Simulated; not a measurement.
# Hf2Ge2Te2, PBE with spin-orbit coupling: a self-consistent calculation at fixed positions

Program: an electronic-structure code (development build), plane waves with its own PAW datasets. The cell is a known structure type with other elements put in, then strained and with its atoms displaced. It was generated, and needn't be a real material.

## Input

Lengths are in Å, energies in eV and positions fractional. Keys for the starting density, mixing and convergence are left out.

```yaml
crystal:
  lattice:
    - [3.730073, -0.009587, 0.004117]
    - [-0.009587, 3.730344, -0.010596]
    - [0.010916, -0.028092, 9.881107]
  atoms:
    - { symbol: Hf, position: [0.053062, 0.473476, 0.218333] }
    - { symbol: Hf, position: [0.506799, 0.98644, 0.778275] }
    - { symbol: Ge, position: [0.015444, 0.99514, 0.001973] }
    - { symbol: Ge, position: [0.521502, 0.496165, 0.99902] }
    - { symbol: Te, position: [0.990148, 0.510331, 0.644756] }
    - { symbol: Te, position: [0.516764, 0.004353, 0.350134] }
kpoints:
  mp_grid: { grid: [5, 5, 2], shift: [0.0, 0.0, 0.0] }
magnetization:
  noncollinear: true
  spin_orbit: true
scf:
  occupations: { method: fermi_dirac }
hamiltonian:
  pseudopotentials: { kind: paw_fr }
  xc: pbe
basis:
  ecutwfc: 420
```

## Result

- Free energy: -54039.3644 eV per cell, -9006.5607 eV per atom (its zero depends on the PAW datasets)
- Energy extrapolated to zero smearing: -54039.3470 eV per cell
- Valence electrons: 112
- k-points at the start of the run: 26
- Spin: spinor wavefunctions, with every site's spin moment under 0.01 μB

Electrons near each atom are the smooth valence density's integral over a sphere (radii in Å: Hf 1.40, Ge 1.40, Te 1.40). The spheres may overlap, only waves up to 11 Å⁻¹ are summed, and the values aren't ionic charges.

| Atom | Electrons |
|---|---|
| Hf 1 | 23.93 |
| Hf 2 | 23.89 |
| Ge 3 | 13.19 |
| Ge 4 | 13.19 |
| Te 5 | 14.25 |
| Te 6 | 14.27 |

Long-wave Fourier components of the smooth valence density, as its integral over the cell times exp(-iG·r), in electrons:

| h k l | d, Å | Re | Im |
|---|---|---|---|
| 0 0 1 | 9.881 | 18.0 | -0.28 |
| 0 0 2 | 4.941 | -23.9 | -1.25 |
| 0 1 0 | 3.730 | 0.21 | -1.11 |
| 1 0 0 | 3.730 | -0.97 | -3.34 |
| 0 1 -1 | 3.496 | 5.39 | -20.3 |
| 1 0 1 | 3.492 | -6.61 | -21.2 |
| 1 0 -1 | 3.487 | 6.50 | 17.7 |
| 0 1 1 | 3.483 | -5.58 | 19.2 |
| 0 0 3 | 3.294 | 19.4 | 0.09 |
| 0 1 -2 | 2.985 | -0.24 | -29.1 |
| 1 0 2 | 2.980 | -1.12 | -26.3 |
| 1 0 -2 | 2.974 | 4.59 | 35.1 |
| 0 1 2 | 2.969 | -1.78 | 31.5 |
| 1 -1 0 | 2.644 | -28.3 | 6.68 |

This state isn't known to be the ground state.
